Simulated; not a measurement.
# LiBr, ωPBEh: a self-consistent calculation at fixed positions

Program: an electronic-structure code (development build), plane waves with its own PAW datasets. The cell is strained, with displaced atoms. It was generated, and needn't be a real material.

## Input

Lengths are in Å, energies in eV and positions fractional. Keys for the starting density, mixing and convergence are left out.

```yaml
crystal:
  lattice:
    - [-0.005648, 2.824056, 2.847008]
    - [2.866183, 0.002728, 2.838632]
    - [2.862458, 2.811955, 0.006453]
  atoms:
    - { symbol: Li, position: [0.942844, 0.971802, 0.97941] }
    - { symbol: Br, position: [0.525227, 0.456778, 0.493241] }
kpoints:
  mp_grid: { grid: [3, 3, 3], shift: [0, 0, 0] }
magnetization:
  spin_polarized: false
scf:
  occupations: { method: gaussian, width: 0.1137 }
hamiltonian:
  pseudopotentials: { kind: paw }
  xc: wpbeh
basis:
  ecutwfc: 420
```

## Result

The hybrid ran on the mesh above. Its free energy and density were then corrected to a 6×6×6 mesh, by adding the change that a PBE run showed between the two meshes.

- Free energy: -2992.6455 eV per cell, -1496.3228 eV per atom (its zero depends on the PAW datasets)
- Valence electrons: 10
- k-points at the start of the run: 14
- Spin: not polarised

Electrons near each atom are the smooth valence density's integral over a sphere (radii in Å: Li 1.40, Br 1.40). The spheres may overlap, only waves up to 11 Å⁻¹ are summed, and the values aren't ionic charges.

| Atom | Electrons |
|---|---|
| Li 1 | 2.46 |
| Br 2 | 6.12 |

Long-wave Fourier components of the smooth valence density, as its integral over the cell times exp(-iG·r), in electrons:

| h k l | d, Å | Re | Im |
|---|---|---|---|
| 1 0 0 | 3.291 | -1.59 | 1.24 |
| 1 1 1 | 3.282 | -1.88 | 0.67 |
| 0 1 0 | 3.277 | -1.40 | -0.58 |
| 0 0 1 | 3.272 | -1.50 | 0.11 |
| 0 1 1 | 2.867 | 4.17 | 1.34 |
| 1 1 0 | 2.840 | 4.05 | 1.19 |
| 1 0 1 | 2.817 | 4.02 | 0.54 |
| 1 0 -1 | 2.018 | 2.22 | 0.19 |
| 1 2 1 | 2.017 | 1.70 | 1.44 |
| 1 -1 0 | 2.013 | 2.16 | -0.04 |
| 1 1 2 | 2.006 | 1.77 | 1.22 |
| 2 1 1 | 2.005 | 1.50 | 1.28 |
| 0 1 -1 | 1.994 | 2.18 | 0.23 |
| 1 -1 -1 | 1.727 | 1.22 | 0.18 |

This state isn't known to be the ground state.
